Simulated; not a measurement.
# S4Ga2Ag2, a composed functional: a self-consistent calculation at fixed positions

Program: an electronic-structure code (development build), plane waves with its own PAW datasets. The cell matches entry 1509349 of the Crystallography Open Database, at 1.016 times its volume per atom.

## Input

Lengths are in Å, energies in eV and positions fractional. Keys for the starting density, mixing and convergence are left out.

```yaml
crystal:
  lattice:
    - [4.036926, 4.028381, 0.0]
    - [4.036926, -4.028381, 0.0]
    - [3.886488, 0.0, -4.900017]
  atoms:
    - { symbol: S, position: [0.998, 0.68, 0.773] }
    - { symbol: S, position: [0.68, 0.998, 0.273] }
    - { symbol: Ga, position: [0.6173, 0.3747, 0.989] }
    - { symbol: Ga, position: [0.3747, 0.6173, 0.489] }
    - { symbol: S, position: [0.511, 0.275, 0.713] }
    - { symbol: S, position: [0.275, 0.511, 0.213] }
    - { symbol: Ag, position: [0.0947, 0.9053, 0.0] }
    - { symbol: Ag, position: [0.9053, 0.0947, 0.5] }
kpoints:
  mp_grid: { grid: [4, 4, 4], shift: [0.5, 0.5, 0.0] }
magnetization:
  spin_polarized: false
scf:
  occupations: { method: fermi_dirac }
  lower_state_search: "off"
hamiltonian:
  pseudopotentials: { kind: paw }
  xc: { exchange: r2scan, correlation: pbe }
basis:
  ecutwfc: 500
```

## Result

- Free energy: -26415.2419 eV per cell, -3301.9052 eV per atom (its zero depends on the PAW datasets)
- Energy extrapolated to zero smearing: -26415.2419 eV per cell
- Valence electrons: 88
- k-points at the start of the run: 22
- Spin: not polarised

Electrons near each atom are the smooth valence density's integral over a sphere (radii in Å: S 1.32, Ga 1.40, Ag 1.40). The spheres may overlap, only waves up to 11 Å⁻¹ are summed, and the values aren't ionic charges.

| Atom | Electrons |
|---|---|
| S 1 | 5.57 |
| S 2 | 5.57 |
| Ga 3 | 12.39 |
| Ga 4 | 12.39 |
| S 5 | 5.52 |
| S 6 | 5.52 |
| Ag 7 | 18.14 |
| Ag 8 | 18.14 |

Long-wave Fourier components of the smooth valence density, as the integral over the cell of the density times exp(-iG·r), in electrons:

| h k l | d, Å | Re | Im |
|---|---|---|---|
| 0 1 0 | 4.975 | 8.24 | -0.42 |
| 1 0 0 | 4.975 | 8.24 | -0.42 |
| 0 1 1 | 4.883 | 0.29 | 2.00 |
| 1 0 1 | 4.883 | -0.29 | -2.00 |
| 1 -1 0 | 4.028 | 9.58 | 0.00 |
| 1 1 0 | 3.163 | 43.5 | 11.7 |
| 1 -1 1 | 3.112 | 11.8 | -41.8 |
| 1 -1 -1 | 3.112 | -11.8 | -41.8 |
| 1 1 2 | 3.069 | 45.9 | -7.39 |
| 0 1 -1 | 2.861 | -1.84 | 4.01 |
| 1 0 -1 | 2.861 | 1.84 | -4.01 |
| 0 2 1 | 2.851 | -0.73 | 31.1 |
| 2 0 1 | 2.851 | 0.73 | -31.1 |
| 0 1 2 | 2.808 | 7.21 | -0.60 |

This state isn't known to be the ground state.
